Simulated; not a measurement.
# NdGe5, PBE: a self-consistent calculation at fixed positions

Program: an electronic-structure code (development build), plane waves with its own PAW datasets. The cell is a known structure type with other elements put in, at an estimated volume. It was generated, and needn't be a real material.

## Input

Lengths are in Å, energies in eV and positions fractional. Keys for the starting density, mixing and convergence are left out.

```yaml
crystal:
  lattice:
    - [2.887638, 5.001534, 0.0]
    - [-2.887638, 5.001534, 0.0]
    - [0.0, 0.0, 4.53451]
  atoms:
    - { symbol: Nd, position: [0.0, 0.0, 0.0] }
    - { symbol: Ge, position: [0.5, 0.5, 0.5] }
    - { symbol: Ge, position: [0.5, 0.0, 0.5] }
    - { symbol: Ge, position: [0.0, 0.5, 0.5] }
    - { symbol: Ge, position: [0.3333, 0.3334, 0.0] }
    - { symbol: Ge, position: [0.6666, 0.6667, 0.0] }
kpoints:
  mp_grid: { grid: [4, 4, 4], shift: [0.0, 0.0, 0.5] }
magnetization:
  spin_polarized: false
scf:
  occupations: { method: fermi_dirac }
  lower_state_search: "off"
hamiltonian:
  pseudopotentials: { kind: paw }
  xc: pbe
basis:
  ecutwfc: 420
```

## Result

- Free energy: -28804.4651 eV per cell, -4800.7442 eV per atom (its zero depends on the PAW datasets)
- Energy extrapolated to zero smearing: -28804.1033 eV per cell
- Valence electrons: 84
- k-points at the start of the run: 14
- Spin: not polarised

Electrons near each atom are the smooth valence density's integral over a sphere (radii in Å: Nd 1.40, Ge 1.40). The spheres may overlap, only waves up to 11 Å⁻¹ are summed, and the values aren't ionic charges.

| Atom | Electrons |
|---|---|
| Nd 1 | 11.50 |
| Ge 2 | 12.75 |
| Ge 3 | 12.75 |
| Ge 4 | 12.75 |
| Ge 5 | 12.79 |
| Ge 6 | 12.79 |

Long-wave Fourier components of the smooth valence density, as the integral over the cell of the density times exp(-iG·r), in electrons:

| h k l | d, Å | Re | Im |
|---|---|---|---|
| 0 1 0 | 5.002 | -13.8 | 0.00 |
| 1 0 0 | 5.002 | -13.8 | 0.00 |
| 1 1 0 | 5.002 | -13.8 | 0.00 |
| 0 0 1 | 4.535 | -1.94 | 0.00 |
| 0 1 1 | 3.359 | 7.42 | 0.00 |
| 0 1 -1 | 3.359 | 7.42 | 0.00 |
| 1 0 1 | 3.359 | 7.42 | 0.00 |
| 1 0 -1 | 3.359 | 7.42 | 0.00 |
| 1 1 1 | 3.359 | 7.42 | 0.00 |
| 1 1 -1 | 3.359 | 7.42 | 0.00 |
| 1 -1 0 | 2.888 | 15.5 | 0.01 |
| 1 2 0 | 2.888 | 15.5 | -0.01 |
| 2 1 0 | 2.888 | 15.5 | 0.01 |
| 0 2 0 | 2.501 | 22.2 | 0.01 |

This state isn't known to be the ground state. Spin polarisation was switched off, and a magnetic state may lie much lower.
